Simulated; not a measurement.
# BrZr, r2SCAN: a self-consistent calculation at fixed positions

Program: an electronic-structure code (development build), plane waves with its own PAW datasets. The system is an isolated atom, molecule or cluster in a periodic box.

## Input

Lengths are in Å, energies in eV and positions fractional. Keys for the starting density, mixing and convergence are left out.

```yaml
crystal:
  lattice:
    - [10.935671, 0.0, 0.0]
    - [0.0, 10.05671, 0.0]
    - [0.0, 0.0, 12.580138]
  atoms:
    - { symbol: Br, position: [0.578646145, 0.534114098, 0.625690402], spin: 1.0 }
    - { symbol: Zr, position: [0.421353855, 0.465885902, 0.374309598], spin: 2.0 }
kpoints:
  mp_grid: { grid: [1, 1, 1], shift: [0.0, 0.0, 0.0] }
magnetization:
  spin_polarized: true
scf:
  occupations: { method: fermi_dirac, width: 0.0605 }
hamiltonian:
  pseudopotentials: { kind: paw }
  xc: r2scan
basis:
  ecutwfc: 500
```

## Result

- Free energy: -6983.2812 eV per cell, -3491.6406 eV per atom (its zero depends on the PAW datasets)
- Energy extrapolated to zero smearing: -6983.2811 eV per cell
- Valence electrons: 19
- k-points at the start of the run: 1
- Spin: collinear
- Total spin moment of the cell: about -3.0 μB

Electrons near each atom are the smooth valence density's integral over a sphere (radii in Å: Br 1.40, Zr 1.40). The spheres may overlap, only waves up to 11 Å⁻¹ are summed, and the values aren't ionic charges. The spin moments are the program's own, from other spheres that don't overlap.

| Atom | Electrons | Spin moment, μB |
|---|---|---|
| Br 1 | 5.96 | 0.11 |
| Zr 2 | 9.77 | -2.24 |

Long-wave Fourier components of the smooth valence density, as its integral over the cell times exp(-iG·r), in electrons:

| h k l | d, Å | Re | Im |
|---|---|---|---|
| 0 0 1 | 12.580 | -12.8 | -2.68 |
| 1 0 0 | 10.936 | -15.7 | -1.77 |
| 0 1 0 | 10.057 | -17.1 | -0.78 |
| 1 0 1 | 8.253 | 4.91 | 3.54 |
| 1 0 -1 | 8.253 | 16.1 | -1.07 |
| 0 1 1 | 7.855 | 9.07 | 3.09 |
| 0 1 -1 | 7.855 | 14.0 | -1.98 |
| 1 1 0 | 7.402 | 12.5 | 2.35 |
| 1 -1 0 | 7.402 | 15.8 | 0.99 |
| 1 1 1 | 6.380 | -1.25 | -3.59 |
| 1 1 -1 | 6.380 | -15.6 | 0.28 |
| 1 -1 1 | 6.380 | -7.62 | -3.14 |
| 1 -1 -1 | 6.380 | -13.6 | 1.74 |
| 0 0 2 | 6.290 | -0.03 | 3.61 |

This state isn't known to be the ground state.
